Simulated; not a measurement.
# Ge2Si2N7, a composed functional: a self-consistent calculation at fixed positions

Program: an electronic-structure code (development build), plane waves with its own PAW datasets. The cell is a known structure type with other elements put in, at an estimated volume. It was generated, and needn't be a real material.

## Input

Lengths are in Å, energies in eV and positions fractional. Keys for the starting density, mixing and convergence are left out.

```yaml
crystal:
  lattice:
    - [3.306223, 4.319799, 0.0]
    - [3.306223, -4.319799, 0.0]
    - [0.957084, 0.0, -4.506595]
  atoms:
    - { symbol: Ge, position: [0.30718, 0.69282, 0.0] }
    - { symbol: Ge, position: [0.69282, 0.30718, 0.0] }
    - { symbol: Si, position: [0.2196, 0.2196, 0.5879] }
    - { symbol: Si, position: [0.7804, 0.7804, 0.4121] }
    - { symbol: "N", position: [0.0, 0.0, 0.5] }
    - { symbol: "N", position: [0.3832, 0.3832, 0.2844] }
    - { symbol: "N", position: [0.6168, 0.6168, 0.7156] }
    - { symbol: "N", position: [0.3877, 0.0857, 0.78] }
    - { symbol: "N", position: [0.9143, 0.6123, 0.22] }
    - { symbol: "N", position: [0.6123, 0.9143, 0.22] }
    - { symbol: "N", position: [0.0857, 0.3877, 0.78] }
kpoints:
  mp_grid: { grid: [4, 4, 4], shift: [0.0, 0.0, 0.0] }
magnetization:
  spin_polarized: false
scf:
  occupations: { method: fermi_dirac, width: 0.1322 }
  lower_state_search: "off"
hamiltonian:
  pseudopotentials: { kind: paw }
  xc: { exchange: r2scan, correlation: pbesol }
basis:
  ecutwfc: 500
```

## Result

- Free energy: -12592.0734 eV per cell, -1144.7339 eV per atom (its zero depends on the PAW datasets)
- Energy extrapolated to zero smearing: -12591.8884 eV per cell
- Valence electrons: 71
- k-points at the start of the run: 24
- Spin: not polarised

Electrons near each atom are the smooth valence density's integral over a sphere (radii in Å: Ge 1.40, Si 1.40, N 1.02). The spheres may overlap, only waves up to 11 Å⁻¹ are summed, and the values aren't ionic charges.

| Atom | Electrons |
|---|---|
| Ge 1 | 12.82 |
| Ge 2 | 12.82 |
| Si 3 | 7.54 |
| Si 4 | 7.54 |
| N 5 | 5.21 |
| N 6 | 4.97 |
| N 7 | 4.97 |
| N 8 | 4.95 |
| N 9 | 4.95 |
| N 10 | 4.95 |
| N 11 | 4.95 |

Long-wave Fourier components of the smooth valence density, as its integral over the cell times exp(-iG·r), in electrons:

| h k l | d, Å | Re | Im |
|---|---|---|---|
| 0 1 0 | 5.178 | -8.61 | 0.00 |
| 1 0 0 | 5.178 | -8.61 | 0.00 |
| 0 0 1 | 4.507 | 16.1 | 0.00 |
| 1 -1 0 | 4.320 | -5.53 | 0.00 |
| 0 1 1 | 3.720 | -5.02 | 0.00 |
| 1 0 1 | 3.720 | -5.02 | 0.00 |
| 1 1 0 | 3.234 | 7.45 | 0.00 |
| 0 1 -1 | 3.150 | -14.3 | 0.00 |
| 1 0 -1 | 3.150 | -14.3 | 0.00 |
| 1 -1 1 | 3.119 | -22.4 | 0.00 |
| 1 -1 -1 | 3.119 | -22.4 | 0.00 |
| 1 1 1 | 2.932 | 23.3 | 0.00 |
| 1 -2 0 | 2.631 | 13.4 | 0.00 |
| 2 -1 0 | 2.631 | 13.4 | 0.00 |

This state isn't known to be the ground state.
